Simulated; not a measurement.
# Lu2O2Cl2, r2SCAN: a self-consistent calculation at fixed positions

Program: an electronic-structure code (development build), plane waves with its own PAW datasets. The cell is a known structure type with other elements put in, at an estimated volume. It was generated, and needn't be a real material.

## Input

Lengths are in Å, energies in eV and positions fractional. Keys for the starting density, mixing and convergence are left out.

```yaml
crystal:
  lattice:
    - [3.875144, 0.0, 0.0]
    - [0.0, 3.568161, 0.0]
    - [0.0, 0.0, 8.727515]
  atoms:
    - { symbol: Lu, position: [0.25, 0.75, 0.1108] }
    - { symbol: Lu, position: [0.75, 0.25, 0.8892] }
    - { symbol: O, position: [0.25, 0.25, 0.945] }
    - { symbol: O, position: [0.75, 0.75, 0.055] }
    - { symbol: Cl, position: [0.25, 0.25, 0.328] }
    - { symbol: Cl, position: [0.75, 0.75, 0.672] }
kpoints:
  mp_grid: { grid: [5, 5, 2], shift: [0.5, 0.5, 0.5] }
magnetization:
  spin_polarized: false
scf:
  occupations: { method: fermi_dirac }
  lower_state_search: "off"
hamiltonian:
  pseudopotentials: { kind: paw }
  xc: r2scan
basis:
  ecutwfc: 500
```

## Result

- Free energy: -32805.2963 eV per cell, -5467.5494 eV per atom (its zero depends on the PAW datasets)
- Energy extrapolated to zero smearing: -32805.2963 eV per cell
- Valence electrons: 76
- k-points at the start of the run: 9
- Spin: not polarised

Electrons near each atom are the smooth valence density's integral over a sphere (radii in Å: Lu 1.40, O 0.95, Cl 1.28). The spheres may overlap, only waves up to 11 Å⁻¹ are summed, and the values aren't ionic charges.

| Atom | Electrons |
|---|---|
| Lu 1 | 23.39 |
| Lu 2 | 23.39 |
| O 3 | 5.90 |
| O 4 | 5.90 |
| Cl 5 | 6.27 |
| Cl 6 | 6.27 |

Long-wave Fourier components of the smooth valence density, as the integral over the cell of the density times exp(-iG·r), in electrons:

| h k l | d, Å | Re | Im |
|---|---|---|---|
| 0 0 1 | 8.727 | 40.9 | 0.00 |
| 0 0 2 | 4.364 | 9.80 | 0.00 |
| 1 0 1 | 3.542 | -28.2 | 0.00 |
| 1 0 -1 | 3.542 | 28.2 | 0.00 |
| 0 1 1 | 3.303 | 19.4 | 0.00 |
| 0 1 -1 | 3.303 | -19.4 | 0.00 |
| 0 0 3 | 2.909 | -5.44 | 0.00 |
| 1 0 2 | 2.898 | -22.1 | 0.00 |
| 1 0 -2 | 2.898 | 22.1 | 0.00 |
| 0 1 2 | 2.762 | 43.0 | 0.00 |
| 0 1 -2 | 2.762 | -43.0 | 0.00 |
| 1 1 0 | 2.625 | 17.7 | 0.00 |
| 1 -1 0 | 2.625 | -17.7 | 0.00 |
| 1 1 1 | 2.514 | 18.4 | 0.00 |

This state isn't known to be the ground state.
